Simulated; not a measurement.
# Be4Sr2Cs4, a composed functional: a self-consistent calculation at fixed positions

Program: an electronic-structure code (development build), plane waves with its own PAW datasets. The cell is disordered. It was generated, and needn't be a real material.

## Input

Lengths are in Å, energies in eV and positions fractional. Keys for the starting density, mixing and convergence are left out.

```yaml
crystal:
  lattice:
    - [5.94697, -0.312594, 1.203039]
    - [0.801207, 7.393367, 0.661796]
    - [-0.408925, -0.76621, 6.426171]
  atoms:
    - { symbol: Be, position: [0.142558, 0.429649, 0.862014] }
    - { symbol: Be, position: [0.659521, 0.917602, 0.705479] }
    - { symbol: Be, position: [0.712237, 0.605395, 0.527349] }
    - { symbol: Be, position: [0.229454, 0.848582, 0.155228] }
    - { symbol: Sr, position: [0.483292, 0.617695, 0.89754] }
    - { symbol: Sr, position: [0.300243, 0.099341, 0.891256] }
    - { symbol: Cs, position: [0.871045, 0.243851, 0.608123] }
    - { symbol: Cs, position: [0.112508, 0.773108, 0.58546] }
    - { symbol: Cs, position: [0.404972, 0.358169, 0.317498] }
    - { symbol: Cs, position: [0.726249, 0.918574, 0.188398] }
kpoints:
  mp_grid: { grid: [3, 3, 3], shift: [0.5, 0.0, 0.0] }
magnetization:
  spin_polarized: false
scf:
  occupations: { method: cold, width: 0.0615 }
  lower_state_search: "off"
hamiltonian:
  pseudopotentials: { kind: paw }
  xc: { exchange: r2scan, correlation: pbesol }
basis:
  ecutwfc: 500
```

## Result

- Free energy: -30267.5853 eV per cell, -3026.7585 eV per atom (its zero depends on the PAW datasets)
- Energy extrapolated to zero smearing: -30267.5849 eV per cell
- Valence electrons: 64
- k-points at the start of the run: 14
- Spin: not polarised

Electrons near each atom are the smooth valence density's integral over a sphere (radii in Å: Be 1.31, Sr 1.40, Cs 1.40). The spheres may overlap, only waves up to 11 Å⁻¹ are summed, and the values aren't ionic charges.

| Atom | Electrons |
|---|---|
| Be 1 | 1.58 |
| Be 2 | 1.71 |
| Be 3 | 1.59 |
| Be 4 | 1.65 |
| Sr 5 | 8.28 |
| Sr 6 | 8.25 |
| Cs 7 | 6.78 |
| Cs 8 | 6.79 |
| Cs 9 | 6.75 |
| Cs 10 | 6.76 |

Long-wave Fourier components of the smooth valence density, as its integral over the cell times exp(-iG·r), in electrons:

| h k l | d, Å | Re | Im |
|---|---|---|---|
| 0 1 0 | 7.439 | 3.30 | 1.25 |
| 0 0 1 | 6.413 | 1.35 | 6.93 |
| 1 0 0 | 5.997 | -7.20 | -5.02 |
| 0 1 -1 | 4.973 | 3.64 | 3.43 |
| 1 1 0 | 4.856 | 3.54 | 1.00 |
| 0 1 1 | 4.749 | 2.59 | 1.38 |
| 1 0 1 | 4.732 | -6.38 | -1.89 |
| 1 -1 0 | 4.501 | 6.49 | 2.33 |
| 1 0 -1 | 4.097 | -13.7 | -7.53 |
| 1 1 1 | 4.042 | 4.79 | -2.03 |
| 1 -1 1 | 3.945 | 7.84 | -1.77 |
| 1 1 -1 | 3.721 | -15.9 | -8.57 |
| 0 2 0 | 3.719 | -3.32 | -0.94 |
| 1 -1 -1 | 3.469 | 4.59 | 5.76 |

This state isn't known to be the ground state.
